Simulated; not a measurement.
# P6Pd6Pr2, a composed functional: a self-consistent calculation at fixed positions

Program: an electronic-structure code (development build), plane waves with its own PAW datasets. The cell is a known structure type with other elements put in, at an estimated volume. It was generated, and needn't be a real material.

## Input

Lengths are in Å, energies in eV and positions fractional. Keys for the starting density, mixing and convergence are left out.

```yaml
crystal:
  lattice:
    - [2.018366, 3.495913, 0.0]
    - [-2.018366, 3.495913, 0.0]
    - [0.0, 0.0, 19.935742]
  atoms:
    - { symbol: P, position: [0.3333, 0.3334, 0.587] }
    - { symbol: P, position: [0.6666, 0.6667, 0.087] }
    - { symbol: P, position: [0.3333, 0.3334, 0.913] }
    - { symbol: P, position: [0.6667, 0.6667, 0.413] }
    - { symbol: Pd, position: [0.3333, 0.3334, 0.1312] }
    - { symbol: Pd, position: [0.6666, 0.6667, 0.6312] }
    - { symbol: Pd, position: [0.3333, 0.3334, 0.3688] }
    - { symbol: Pd, position: [0.6667, 0.6667, 0.8688] }
    - { symbol: Pd, position: [0.3333, 0.3334, 0.75] }
    - { symbol: Pd, position: [0.6666, 0.6667, 0.25] }
    - { symbol: P, position: [0.3333, 0.3334, 0.25] }
    - { symbol: P, position: [0.6666, 0.6667, 0.75] }
    - { symbol: Pr, position: [0.0, 0.0, 0.0] }
    - { symbol: Pr, position: [0.0, 0.0, 0.5] }
kpoints:
  mp_grid: { grid: [5, 5, 1], shift: [0.0, 0.0, 0.5] }
magnetization:
  spin_polarized: false
scf:
  occupations: { method: fermi_dirac, width: 0.0363 }
  lower_state_search: standard
hamiltonian:
  pseudopotentials: { kind: paw }
  xc: { exchange: r2scan, correlation: pbesol }
basis:
  ecutwfc: 500
```

## Result

- Free energy: -60457.4276 eV per cell, -4318.3877 eV per atom (its zero depends on the PAW datasets)
- Energy extrapolated to zero smearing: -60457.3685 eV per cell
- Valence electrons: 164
- k-points at the start of the run: 13
- Spin: not polarised

Electrons near each atom are the smooth valence density's integral over a sphere (radii in Å: P 1.39, Pd 1.40, Pr 1.40). The spheres may overlap, only waves up to 11 Å⁻¹ are summed, and the values aren't ionic charges.

| Atom | Electrons |
|---|---|
| P 1 | 4.64 |
| P 2 | 4.64 |
| P 3 | 4.64 |
| P 4 | 4.64 |
| Pd 5 | 17.34 |
| Pd 6 | 17.34 |
| Pd 7 | 17.34 |
| Pd 8 | 17.34 |
| Pd 9 | 17.38 |
| Pd 10 | 17.38 |
| P 11 | 4.96 |
| P 12 | 4.96 |
| Pr 13 | 10.41 |
| Pr 14 | 10.41 |

Long-wave Fourier components of the smooth valence density, as its integral over the cell times exp(-iG·r), in electrons:

| h k l | d, Å | Re | Im |
|---|---|---|---|
| 0 0 2 | 9.968 | -16.8 | 0.00 |
| 0 0 4 | 4.984 | -12.5 | 0.00 |
| 1 1 0 | 3.496 | -32.3 | 0.00 |
| 1 0 0 | 3.496 | -32.3 | -0.01 |
| 0 1 0 | 3.496 | -32.3 | 0.01 |
| 1 1 1 | 3.443 | 10.1 | 0.00 |
| 1 1 -1 | 3.443 | -10.1 | 0.01 |
| 1 0 1 | 3.443 | -10.1 | 0.00 |
| 1 0 -1 | 3.443 | 10.1 | 0.00 |
| 0 1 1 | 3.443 | -10.1 | 0.00 |
| 0 1 -1 | 3.443 | 10.1 | 0.00 |
| 0 0 6 | 3.323 | -13.6 | 0.00 |
| 1 1 2 | 3.299 | 26.9 | -0.01 |
| 1 1 -2 | 3.299 | 26.9 | 0.01 |

This state isn't known to be the ground state.
